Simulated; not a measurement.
# Ga2Ru2, PBEsol: a self-consistent calculation at fixed positions

Program: an electronic-structure code (development build), plane waves with its own PAW datasets. The cell is strained, with displaced atoms. It was generated, and needn't be a real material.

## Input

Lengths are in Å, energies in eV and positions fractional. Keys for the starting density, mixing and convergence are left out.

```yaml
crystal:
  lattice:
    - [5.704695, -0.048103, 0.016766]
    - [-0.024052, 2.899671, -0.014397]
    - [0.008383, -0.014397, 2.993116]
  atoms:
    - { symbol: Ga, position: [0.034296, 0.089231, 0.99999] }
    - { symbol: Ga, position: [0.457094, 0.022943, 0.002606] }
    - { symbol: Ru, position: [0.283252, 0.493181, 0.492672] }
    - { symbol: Ru, position: [0.758879, 0.509243, 0.524694] }
kpoints:
  mp_grid: { grid: [3, 6, 6], shift: [0.0, 0.5, 0.5] }
magnetization:
  spin_polarized: false
scf:
  occupations: { method: fermi_dirac }
  lower_state_search: "off"
hamiltonian:
  pseudopotentials: { kind: paw }
  xc: pbesol
basis:
  ecutwfc: 420
```

## Result

- Free energy: -19118.7467 eV per cell, -4779.6867 eV per atom (its zero depends on the PAW datasets)
- Energy extrapolated to zero smearing: -19118.7031 eV per cell
- Valence electrons: 58
- k-points at the start of the run: 54
- Spin: not polarised

Electrons near each atom are the smooth valence density's integral over a sphere (radii in Å: Ga 1.40, Ru 1.40). The spheres may overlap, only waves up to 11 Å⁻¹ are summed, and the values aren't ionic charges.

| Atom | Electrons |
|---|---|
| Ga 1 | 12.88 |
| Ga 2 | 13.31 |
| Ru 3 | 16.01 |
| Ru 4 | 15.32 |

Long-wave Fourier components of the smooth valence density, as the integral over the cell of the density times exp(-iG·r), in electrons:

| h k l | d, Å | Re | Im |
|---|---|---|---|
| 1 0 0 | 5.704 | -1.95 | -5.28 |
| 0 0 1 | 2.993 | -1.10 | 0.90 |
| 0 1 0 | 2.899 | -2.41 | -5.96 |
| 2 0 0 | 2.852 | -1.99 | 5.69 |
| 1 0 1 | 2.656 | -0.34 | -3.81 |
| 1 0 -1 | 2.644 | 3.17 | -4.39 |
| 1 -1 0 | 2.602 | 2.34 | -0.74 |
| 1 1 0 | 2.567 | -1.91 | -6.88 |
| 0 1 -1 | 2.093 | 25.6 | -4.15 |
| 0 1 1 | 2.072 | 25.1 | -5.67 |
| 2 0 1 | 2.071 | 24.1 | -3.21 |
| 2 0 -1 | 2.059 | 23.8 | -1.65 |
| 2 -1 0 | 2.050 | 23.8 | 2.39 |
| 2 1 0 | 2.016 | 21.4 | -6.25 |

This state isn't known to be the ground state.
